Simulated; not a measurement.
# Ni2Se2, r2SCAN: a self-consistent calculation at fixed positions

Program: an electronic-structure code (development build), plane waves with its own PAW datasets. The cell is a known structure type with other elements put in, then strained and with its atoms displaced. It was generated, and needn't be a real material.

## Input

Lengths are in Å, energies in eV and positions fractional. Keys for the starting density, mixing and convergence are left out.

```yaml
crystal:
  lattice:
    - [3.64604, -0.012733, -0.017203]
    - [-0.012733, 3.666039, -0.007148]
    - [-0.025184, -0.010464, 5.319381]
  atoms:
    - { symbol: Ni, position: [0.998828, 0.002236, 0.018198] }
    - { symbol: Ni, position: [0.511601, 0.517192, 0.980798] }
    - { symbol: Se, position: [0.963455, 0.493924, 0.262388] }
    - { symbol: Se, position: [0.498246, 0.986763, 0.705543] }
kpoints:
  mp_grid: { grid: [5, 5, 4], shift: [0.5, 0.5, 0.0] }
magnetization:
  spin_polarized: false
scf:
  occupations: { method: fermi_dirac }
  lower_state_search: "off"
hamiltonian:
  pseudopotentials: { kind: paw }
  xc: r2scan
basis:
  ecutwfc: 500
```

## Result

- Free energy: -22647.6042 eV per cell, -5661.9010 eV per atom (its zero depends on the PAW datasets)
- Energy extrapolated to zero smearing: -22647.5165 eV per cell
- Valence electrons: 68
- k-points at the start of the run: 51
- Spin: not polarised

Electrons near each atom are the smooth valence density's integral over a sphere (radii in Å: Ni 1.38, Se 1.40). The spheres may overlap, only waves up to 11 Å⁻¹ are summed, and the values aren't ionic charges.

| Atom | Electrons |
|---|---|
| Ni 1 | 18.00 |
| Ni 2 | 18.04 |
| Se 3 | 15.28 |
| Se 4 | 15.09 |

Long-wave Fourier components of the smooth valence density, as the integral over the cell of the density times exp(-iG·r), in electrons:

| h k l | d, Å | Re | Im |
|---|---|---|---|
| 0 0 1 | 5.319 | 27.4 | -0.39 |
| 0 1 0 | 3.666 | 0.05 | 1.94 |
| 1 0 0 | 3.646 | -0.28 | 3.82 |
| 0 1 -1 | 3.024 | -0.57 | -17.0 |
| 1 0 -1 | 3.021 | -0.26 | 25.2 |
| 0 1 1 | 3.013 | -3.53 | 19.1 |
| 1 0 1 | 2.994 | 4.67 | -23.2 |
| 0 0 2 | 2.660 | 6.53 | -3.62 |
| 1 -1 0 | 2.594 | 5.77 | -0.45 |
| 1 1 0 | 2.576 | 5.75 | -5.87 |
| 1 -1 -1 | 2.335 | 28.9 | 0.37 |
| 1 -1 1 | 2.328 | 24.2 | 0.86 |
| 1 1 -1 | 2.327 | 27.6 | -1.88 |
| 1 1 1 | 2.310 | 24.9 | -1.70 |

This state isn't known to be the ground state. Spin polarisation was switched off, and a magnetic state may lie much lower.
